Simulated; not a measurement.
# Se4Tb2Cr2, PBE: a self-consistent calculation at fixed positions

Program: an electronic-structure code (development build), plane waves with its own PAW datasets. The cell is a known structure type with other elements put in, at an estimated volume. It was generated, and needn't be a real material.

## Input

Lengths are in Å, energies in eV and positions fractional. Keys for the starting density, mixing and convergence are left out.

```yaml
crystal:
  lattice:
    - [7.38517063, 0.0, 0.0]
    - [-1.84629315, 3.19787401, 0.0]
    - [-1.84629315, 1.065958, 6.86266471]
  atoms:
    - { symbol: Se, position: [0.132, 0.736, 0.792] }
    - { symbol: Se, position: [0.632, 0.736, 0.792] }
    - { symbol: Se, position: [0.368, 0.264, 0.208] }
    - { symbol: Se, position: [0.868, 0.264, 0.208] }
    - { symbol: Tb, position: [0.25, 0.5, 0.5], spin: 6.0 }
    - { symbol: Tb, position: [0.75, 0.5, 0.5], spin: 6.0 }
    - { symbol: Cr, position: [0.0, 0.0, 0.0], spin: 3.0 }
    - { symbol: Cr, position: [0.5, 0.0, 0.0], spin: 3.0 }
kpoints:
  mp_grid: { grid: [3, 6, 3], shift: [0.5, 0.5, 0.0] }
magnetization:
  spin_polarized: true
scf:
  occupations: { method: fermi_dirac, width: 0.1065 }
hamiltonian:
  pseudopotentials: { kind: paw }
  xc: pbe
basis:
  ecutwfc: 420
```

## Result

- Free energy: -48526.6564 eV per cell, -6065.8320 eV per atom (its zero depends on the PAW datasets)
- Energy extrapolated to zero smearing: -48526.3692 eV per cell
- Valence electrons: 130
- k-points at the start of the run: 27
- Spin: collinear
- Total spin moment of the cell: about 4.6 μB

Electrons near each atom are the smooth valence density's integral over a sphere (radii in Å: Se 1.40, Tb 1.40, Cr 1.40). The spheres may overlap, only waves up to 11 Å⁻¹ are summed, and the values aren't ionic charges. The spin moments are the program's own, from other spheres that don't overlap.

| Atom | Electrons | Spin moment, μB |
|---|---|---|
| Se 1 | 15.23 | 0.00 |
| Se 2 | 15.23 | 0.00 |
| Se 3 | 15.23 | 0.00 |
| Se 4 | 15.23 | 0.00 |
| Tb 5 | 16.83 | 5.71 |
| Tb 6 | 16.83 | 5.71 |
| Cr 7 | 13.28 | -3.18 |
| Cr 8 | 13.28 | -3.18 |

Long-wave Fourier components of the smooth valence density, as its integral over the cell times exp(-iG·r), in electrons:

| h k l | d, Å | Re | Im |
|---|---|---|---|
| 0 0 1 | 6.863 | 7.17 | 0.00 |
| 0 0 2 | 3.431 | 4.86 | 0.00 |
| 0 1 0 | 3.160 | -8.59 | 0.00 |
| 2 -1 -1 | 3.160 | -8.59 | 0.00 |
| 2 0 0 | 3.160 | -8.59 | 0.00 |
| 0 1 1 | 3.054 | -1.04 | 0.00 |
| 2 -1 0 | 3.054 | -1.04 | 0.00 |
| 2 0 -1 | 3.054 | -1.04 | 0.00 |
| 0 1 -1 | 2.716 | 77.1 | 0.00 |
| 2 -1 -2 | 2.716 | 77.1 | 0.00 |
| 2 0 1 | 2.716 | 77.1 | 0.00 |
| 2 -1 1 | 2.526 | -19.7 | 0.00 |
| 0 1 2 | 2.526 | -19.7 | 0.00 |
| 2 0 -2 | 2.526 | -19.7 | 0.00 |

This state isn't known to be the ground state. An open f shell has many self-consistent states, and a run often ends in a higher one.
